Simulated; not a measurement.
# PrO2, r2SCAN: a self-consistent calculation at fixed positions

Program: an electronic-structure code (development build), plane waves with its own PAW datasets. The cell is a known structure type with other elements put in, at an estimated volume. It was generated, and needn't be a real material.

## Input

Lengths are in Å, energies in eV and positions fractional. Keys for the starting density, mixing and convergence are left out.

```yaml
crystal:
  lattice:
    - [0.0, 2.73975606, 2.73975606]
    - [2.73975606, 0.0, 2.73975606]
    - [2.73975606, 2.73975606, 0.0]
  atoms:
    - { symbol: Pr, position: [0.0, 0.0, 0.0], spin: 1.0 }
    - { symbol: O, position: [0.25, 0.25, 0.25] }
    - { symbol: O, position: [0.75, 0.75, 0.75] }
kpoints:
  mp_grid: { grid: [6, 6, 6], shift: [0.0, 0.0, 0.0] }
magnetization:
  spin_polarized: true
scf:
  occupations: { method: gaussian, width: 0.0167 }
hamiltonian:
  pseudopotentials: { kind: paw }
  xc: r2scan
basis:
  ecutwfc: 500
```

## Result

- Free energy: -8090.7356 eV per cell, -2696.9119 eV per atom (its zero depends on the PAW datasets)
- Energy extrapolated to zero smearing: -8090.7354 eV per cell
- Valence electrons: 25
- k-points at the start of the run: 112 (the crystal's symmetry wasn't imposed)
- Spin: collinear
- Total spin moment of the cell: about 1.0 μB

Electrons near each atom are the smooth valence density's integral over a sphere (radii in Å: Pr 1.40, O 0.95). The spheres may overlap, only waves up to 11 Å⁻¹ are summed, and the values aren't ionic charges. The spin moments are the program's own, from other spheres that don't overlap.

| Atom | Electrons | Spin moment, μB |
|---|---|---|
| Pr 1 | 10.40 | 1.19 |
| O 2 | 5.69 | -0.13 |
| O 3 | 5.69 | -0.13 |

Long-wave Fourier components of the smooth valence density, as its integral over the cell times exp(-iG·r), in electrons:

| h k l | d, Å | Re | Im |
|---|---|---|---|
| 0 0 1 | 3.164 | 5.95 | 0.00 |
| 0 1 0 | 3.164 | 5.95 | 0.00 |
| 1 0 0 | 3.164 | 5.95 | 0.00 |
| 1 1 1 | 3.164 | 5.95 | 0.00 |
| 0 1 1 | 2.740 | -3.76 | 0.00 |
| 1 0 1 | 2.740 | -3.75 | 0.00 |
| 1 1 0 | 2.740 | -3.75 | 0.00 |
| 0 1 -1 | 1.937 | 7.83 | 0.00 |
| 1 0 -1 | 1.937 | 7.86 | 0.00 |
| 1 1 2 | 1.937 | 7.86 | 0.00 |
| 1 2 1 | 1.937 | 7.86 | 0.00 |
| 1 -1 0 | 1.937 | 7.86 | 0.00 |
| 2 1 1 | 1.937 | 7.88 | 0.00 |
| 0 1 2 | 1.652 | 0.99 | 0.00 |

This state isn't known to be the ground state. An open f shell has many self-consistent states, and a run often ends in a higher one.
